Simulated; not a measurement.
# H4Rb2N2, PBEsol: a self-consistent calculation at fixed positions

Program: an electronic-structure code (development build), plane waves with its own PAW datasets. The cell is a known structure type with other elements put in, then strained and with its atoms displaced. It was generated, and needn't be a real material.

## Input

Lengths are in Å, energies in eV and positions fractional. Keys for the starting density, mixing and convergence are left out.

```yaml
crystal:
  lattice:
    - [4.894392, -0.089084, -0.083556]
    - [-0.075836, 4.016587, 0.004017]
    - [-0.783961, 0.018586, 6.327489]
  atoms:
    - { symbol: H, position: [0.312526, 0.042645, 0.88257] }
    - { symbol: H, position: [0.707347, 0.54689, 0.123979] }
    - { symbol: H, position: [0.710298, 0.966947, 0.114831] }
    - { symbol: H, position: [0.303435, 0.43964, 0.874666] }
    - { symbol: Rb, position: [0.219235, 0.233631, 0.283384] }
    - { symbol: Rb, position: [0.76091, 0.735525, 0.704416] }
    - { symbol: "N", position: [0.273772, 0.229179, 0.765658] }
    - { symbol: "N", position: [0.702006, 0.747967, 0.199032] }
kpoints:
  mp_grid: { grid: [4, 5, 3], shift: [0.0, 0.0, 0.0] }
magnetization:
  spin_polarized: false
scf:
  occupations: { method: fermi_dirac }
  lower_state_search: "off"
hamiltonian:
  pseudopotentials: { kind: paw }
  xc: pbesol
basis:
  ecutwfc: 420
```

## Result

- Free energy: -7255.9443 eV per cell, -906.9930 eV per atom (its zero depends on the PAW datasets)
- Energy extrapolated to zero smearing: -7255.9443 eV per cell
- Valence electrons: 32
- k-points at the start of the run: 31
- Spin: not polarised

Electrons near each atom are the smooth valence density's integral over a sphere (radii in Å: H 0.66, Rb 1.40, N 1.02). The spheres may overlap, only waves up to 11 Å⁻¹ are summed, and the values aren't ionic charges.

| Atom | Electrons |
|---|---|
| H 1 | 0.91 |
| H 2 | 1.11 |
| H 3 | 0.94 |
| H 4 | 0.86 |
| Rb 5 | 7.46 |
| Rb 6 | 7.46 |
| N 7 | 5.04 |
| N 8 | 5.23 |

Long-wave Fourier components of the smooth valence density, as its integral over the cell times exp(-iG·r), in electrons:

| h k l | d, Å | Re | Im |
|---|---|---|---|
| 0 0 1 | 6.313 | 0.86 | 0.13 |
| 1 0 0 | 4.845 | -1.30 | 0.00 |
| 1 0 -1 | 4.132 | -0.42 | 0.66 |
| 0 1 0 | 4.014 | 0.63 | 0.02 |
| 1 0 1 | 3.607 | -1.87 | 0.24 |
| 0 1 1 | 3.389 | -0.90 | 0.13 |
| 0 1 -1 | 3.386 | 1.13 | 0.79 |
| 0 0 2 | 3.157 | -14.4 | -2.06 |
| 1 -1 0 | 3.148 | 16.7 | -0.30 |
| 1 1 0 | 3.037 | -16.1 | -2.35 |
| 1 -1 -1 | 2.926 | -3.22 | 0.30 |
| 1 1 -1 | 2.835 | 2.35 | 0.37 |
| 1 0 -2 | 2.832 | -7.77 | 0.33 |
| 1 -1 1 | 2.720 | 2.60 | 0.29 |

This state isn't known to be the ground state.
